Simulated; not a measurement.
# O9P3TbNiPt, PBE: a self-consistent calculation at fixed positions

Program: an electronic-structure code (development build), plane waves with its own PAW datasets. The cell is a crystal's, with a point defect. It was generated, and needn't be a real material.

## Input

Lengths are in Å, energies in eV and positions fractional. Keys for the starting density, mixing and convergence are left out.

```yaml
crystal:
  lattice:
    - [5.01673, 2.910812, 2.2852]
    - [-4.970953, 2.788713, 2.338856]
    - [-0.082852, -5.715064, 2.331503]
  atoms:
    - { symbol: O, position: [0.641776, 0.900007, 0.941248] }
    - { symbol: O, position: [0.947993, 0.658744, 0.874187] }
    - { symbol: O, position: [0.89838, 0.918689, 0.660326] }
    - { symbol: P, position: [0.495541, 0.028092, 0.902528] }
    - { symbol: P, position: [0.90461, 0.486696, 0.024803] }
    - { symbol: P, position: [0.037342, 0.909888, 0.468809] }
    - { symbol: O, position: [0.254884, 0.86022, 0.614586] }
    - { symbol: O, position: [0.604989, 0.23519, 0.875663] }
    - { symbol: O, position: [0.863231, 0.610664, 0.308606] }
    - { symbol: Tb, position: [0.481093, 0.500818, 0.493115] }
    - { symbol: O, position: [0.39862, 0.102507, 0.097819] }
    - { symbol: O, position: [0.063832, 0.40266, 0.115296] }
    - { symbol: O, position: [0.130856, 0.072051, 0.337738] }
    - { symbol: Ni, position: [0.008928, 0.029105, 0.034236] }
    - { symbol: Pt, position: [0.420034, 0.843622, 0.201248] }
kpoints:
  mp_grid: { grid: [4, 4, 4], shift: [0.0, 0.0, 0.0] }
magnetization:
  spin_polarized: false
scf:
  occupations: { method: gaussian, width: 0.0405 }
  lower_state_search: "off"
hamiltonian:
  pseudopotentials: { kind: paw }
  xc: pbe
total_charge: -1
basis:
  ecutwfc: 420
```

## Result

- Free energy: -35656.4179 eV per cell, -2377.0945 eV per atom (its zero depends on the PAW datasets)
- Energy extrapolated to zero smearing: -35656.4031 eV per cell
- Valence electrons: 125
- k-points at the start of the run: 36
- Spin: not polarised

Electrons near each atom are the smooth valence density's integral over a sphere (radii in Å: O 0.95, P 1.39, Tb 1.40, Ni 1.38, Pt 1.40). The spheres may overlap, only waves up to 11 Å⁻¹ are summed, and the values aren't ionic charges.

| Atom | Electrons |
|---|---|
| O 1 | 6.11 |
| O 2 | 5.76 |
| O 3 | 5.75 |
| P 4 | 11.41 |
| P 5 | 8.94 |
| P 6 | 8.68 |
| O 7 | 6.02 |
| O 8 | 6.24 |
| O 9 | 5.83 |
| Tb 10 | 16.83 |
| O 11 | 6.03 |
| O 12 | 6.19 |
| O 13 | 6.00 |
| Ni 14 | 18.47 |
| Pt 15 | 17.31 |

Long-wave Fourier components of the smooth valence density, as its integral over the cell times exp(-iG·r), in electrons:

| h k l | d, Å | Re | Im |
|---|---|---|---|
| 0 1 0 | 5.410 | 22.6 | 15.0 |
| 0 0 1 | 5.410 | 17.2 | -16.7 |
| 1 0 0 | 5.407 | -0.49 | -7.16 |
| 1 0 -1 | 5.009 | 30.2 | 4.48 |
| 1 -1 0 | 4.992 | 10.6 | -7.79 |
| 0 1 -1 | 4.904 | 22.7 | -6.24 |
| 1 -1 -1 | 3.713 | -22.0 | 1.91 |
| 1 1 -1 | 3.639 | 4.92 | -8.99 |
| 1 -1 1 | 3.626 | -10.5 | 7.49 |
| 0 1 1 | 3.243 | 24.8 | -9.30 |
| 1 1 0 | 3.217 | 10.6 | -10.7 |
| 1 0 1 | 3.213 | 2.81 | 7.70 |
| 1 0 -2 | 2.964 | 17.3 | 4.37 |
| 2 0 -1 | 2.962 | 4.85 | 3.85 |

This state isn't known to be the ground state.
